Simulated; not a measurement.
# Fe3PdBaHSiGa, PBE: a self-consistent calculation at fixed positions

Program: an electronic-structure code (development build), plane waves with its own PAW datasets. The cell is a stack of two films. It was generated, and needn't be a real material.

## Input

Lengths are in Å, energies in eV and positions fractional. Keys for the starting density, mixing and convergence are left out.

```yaml
crystal:
  lattice:
    - [3.994848, 0.013358, -0.023472]
    - [-0.014952, -4.498895, 0.040472]
    - [-0.048633, -0.074918, 8.290429]
  atoms:
    - { symbol: Fe, position: [0.681314, 0.28446, 0.265927] }
    - { symbol: Fe, position: [0.648525, 0.78578, 0.078851] }
    - { symbol: Fe, position: [0.173548, 0.272875, 0.083282] }
    - { symbol: Pd, position: [0.158464, 0.772572, 0.268575] }
    - { symbol: Ba, position: [0.133147, 0.683878, 0.654259] }
    - { symbol: H, position: [0.651717, 0.582088, 0.840391] }
    - { symbol: Si, position: [0.658754, 0.119958, 0.488687] }
    - { symbol: Ga, position: [0.639908, 0.274435, 0.835869] }
kpoints:
  mp_grid: { grid: [5, 4, 2], shift: [0.5, 0.0, 0.5] }
magnetization:
  spin_polarized: false
scf:
  occupations: { method: fermi_dirac }
  lower_state_search: "off"
hamiltonian:
  pseudopotentials: { kind: paw }
  xc: pbe
basis:
  ecutwfc: 420
```

## Result

- Free energy: -30792.9121 eV per cell, -3849.1140 eV per atom (its zero depends on the PAW datasets)
- Energy extrapolated to zero smearing: -30792.6910 eV per cell
- Valence electrons: 94
- k-points at the start of the run: 20
- Spin: not polarised

Electrons near each atom are the smooth valence density's integral over a sphere (radii in Å: Fe 1.40, Pd 1.40, Ba 1.40, H 0.66, Si 1.40, Ga 1.40). The spheres may overlap, only waves up to 11 Å⁻¹ are summed, and the values aren't ionic charges.

| Atom | Electrons |
|---|---|
| Fe 1 | 15.76 |
| Fe 2 | 15.28 |
| Fe 3 | 15.31 |
| Pd 4 | 17.16 |
| Ba 5 | 7.47 |
| H 6 | 0.79 |
| Si 7 | 3.56 |
| Ga 8 | 12.24 |

Long-wave Fourier components of the smooth valence density, as its integral over the cell times exp(-iG·r), in electrons:

| h k l | d, Å | Re | Im |
|---|---|---|---|
| 0 0 1 | 8.289 | 21.7 | -28.8 |
| 0 1 0 | 4.498 | -2.84 | -5.44 |
| 0 0 2 | 4.144 | -18.1 | -11.2 |
| 1 0 0 | 3.995 | -4.28 | 5.52 |
| 0 1 1 | 3.984 | 4.59 | -10.1 |
| 0 1 -1 | 3.924 | -5.37 | -3.32 |
| 1 0 -1 | 3.615 | -1.56 | 8.57 |
| 1 0 1 | 3.582 | -10.7 | -0.37 |
| 0 1 2 | 3.076 | 13.7 | 1.17 |
| 0 1 -2 | 3.021 | -6.29 | 3.61 |
| 1 -1 0 | 2.997 | -10.9 | -7.08 |
| 1 1 0 | 2.977 | 9.88 | 7.04 |
| 1 0 -2 | 2.893 | 8.89 | 3.17 |
| 1 0 2 | 2.860 | -10.4 | -8.43 |

This state isn't known to be the ground state.
